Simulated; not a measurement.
# Sb4Yb2Mg4, PBE +U: a self-consistent calculation at fixed positions

Program: an electronic-structure code (development build), plane waves with its own PAW datasets. The cell is strained, with displaced atoms. It was generated, and needn't be a real material.

## Input

Lengths are in Å, energies in eV and positions fractional. Keys for the starting density, mixing and convergence are left out.

```yaml
crystal:
  lattice:
    - [7.055859, 4.029773, -0.053154]
    - [-2.349055, 4.024753, 0.009669]
    - [-0.050934, -0.011303, 7.635824]
  atoms:
    - { symbol: Sb, position: [0.36264, 0.039766, 0.253933] }
    - { symbol: Sb, position: [0.850433, 0.496327, 0.241525] }
    - { symbol: Sb, position: [0.163549, 0.462197, 0.77516] }
    - { symbol: Sb, position: [0.65966, 0.048767, 0.744174] }
    - { symbol: Yb, position: [0.016714, 0.96057, 0.982484] }
    - { symbol: Yb, position: [0.520019, 0.491862, 0.006355] }
    - { symbol: Mg, position: [0.31578, 0.989637, 0.621705] }
    - { symbol: Mg, position: [0.844168, 0.482172, 0.641164] }
    - { symbol: Mg, position: [0.157335, 0.487922, 0.363997] }
    - { symbol: Mg, position: [0.659493, 0.008579, 0.367808] }
kpoints:
  mp_grid: { grid: [3, 4, 3], shift: [0.5, 0.5, 0.5] }
magnetization:
  spin_polarized: true
scf:
  occupations: { method: fermi_dirac }
hamiltonian:
  pseudopotentials: { kind: paw }
  xc: pbe
  hubbard:
    projectors: all-electron-ortho-atomic
    sites: [{ species: Yb, l: f, u_eff: 5.27 }]
basis:
  ecutwfc: 420
```

## Result

- Free energy: -61228.7022 eV per cell, -6122.8702 eV per atom (its zero depends on the PAW datasets)
- Energy extrapolated to zero smearing: -61228.7017 eV per cell
- Valence electrons: 148
- k-points at the start of the run: 18
- Spin: collinear, with every site's spin moment under 0.01 μB

Electrons near each atom are the smooth valence density's integral over a sphere (radii in Å: Sb 1.40, Yb 1.40, Mg 1.40). The spheres may overlap, only waves up to 11 Å⁻¹ are summed, and the values aren't ionic charges.

| Atom | Electrons |
|---|---|
| Sb 1 | 13.30 |
| Sb 2 | 13.26 |
| Sb 3 | 13.29 |
| Sb 4 | 13.27 |
| Yb 5 | 22.06 |
| Yb 6 | 22.05 |
| Mg 7 | 8.87 |
| Mg 8 | 8.93 |
| Mg 9 | 8.89 |
| Mg 10 | 8.96 |

Long-wave Fourier components of the smooth valence density, as its integral over the cell times exp(-iG·r), in electrons:

| h k l | d, Å | Re | Im |
|---|---|---|---|
| 1 0 0 | 8.125 | 0.48 | 0.26 |
| 0 0 1 | 7.635 | 21.6 | 1.16 |
| 1 0 -1 | 5.601 | 0.52 | -4.62 |
| 1 0 1 | 5.528 | 2.13 | 4.86 |
| 0 1 0 | 4.660 | -1.12 | -7.21 |
| 2 0 0 | 4.062 | 7.36 | -8.36 |
| 1 -1 0 | 4.059 | -4.10 | -10.7 |
| 1 1 0 | 4.026 | -3.25 | 3.10 |
| 0 1 1 | 3.985 | -2.51 | 6.82 |
| 0 1 -1 | 3.970 | -6.33 | 1.81 |
| 0 0 2 | 3.818 | -8.38 | 4.59 |
| 2 0 -1 | 3.606 | 25.3 | -4.08 |
| 1 -1 -1 | 3.599 | 59.6 | -9.16 |
| 1 -1 1 | 3.569 | 31.1 | -7.49 |

This state isn't known to be the ground state.
